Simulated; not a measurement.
# V, LDA: a self-consistent calculation at fixed positions

Program: an electronic-structure code (development build), plane waves with its own PAW datasets. The cell is a known structure type with other elements put in, then strained and with its atoms displaced. It was generated, and needn't be a real material.

## Input

Lengths are in Å, energies in eV and positions fractional. Keys for the starting density, mixing and convergence are left out.

```yaml
crystal:
  lattice:
    - [-1.594572, 1.572925, 1.569141]
    - [1.591786, -1.593963, 1.587392]
    - [1.573232, 1.572623, -1.590178]
  atoms:
    - { symbol: V, position: [0.026838, 0.965286, 0.035231] }
kpoints:
  mp_grid: { grid: [8, 8, 8], shift: [0.0, 0.5, 0.0] }
magnetization:
  spin_polarized: false
scf:
  occupations: { method: fermi_dirac }
  lower_state_search: "off"
hamiltonian:
  pseudopotentials: { kind: paw }
  xc: lda
basis:
  ecutwfc: 420
```

## Result

- Free energy: -2860.1240 eV per cell, -2860.1240 eV per atom (its zero depends on the PAW datasets)
- Energy extrapolated to zero smearing: -2860.0902 eV per cell
- Valence electrons: 13
- k-points at the start of the run: 256
- Spin: not polarised

Electrons near each atom are the smooth valence density's integral over a sphere (radii in Å: V 1.40). The spheres may overlap, only waves up to 11 Å⁻¹ are summed, and the values aren't ionic charges.

| Atom | Electrons |
|---|---|
| V 1 | 12.15 |

Long-wave Fourier components of the smooth valence density, as its integral over the cell times exp(-iG·r), in electrons:

| h k l | d, Å | Re | Im |
|---|---|---|---|
| 1 -1 0 | 2.246 | 5.95 | -2.42 |
| 0 1 -1 | 2.243 | 5.80 | 2.73 |
| 1 0 -1 | 2.237 | 6.38 | 0.34 |
| 0 1 0 | 2.233 | 6.23 | 1.38 |
| 0 0 1 | 2.216 | 6.17 | -1.39 |
| 1 0 0 | 2.213 | 6.23 | -1.06 |
| 1 -1 -1 | 1.582 | 4.05 | -0.68 |
| 1 1 -1 | 1.578 | 3.93 | 1.09 |
| 1 -1 1 | 1.573 | 3.33 | -2.32 |
| 1 -2 0 | 1.298 | 2.28 | -1.57 |
| 1 -2 1 | 1.297 | 1.87 | -2.03 |
| 0 2 -1 | 1.296 | 2.18 | 1.69 |
| 2 -1 -1 | 1.294 | 2.60 | -0.90 |
| 1 1 -2 | 1.292 | 2.41 | 1.29 |

This state isn't known to be the ground state.
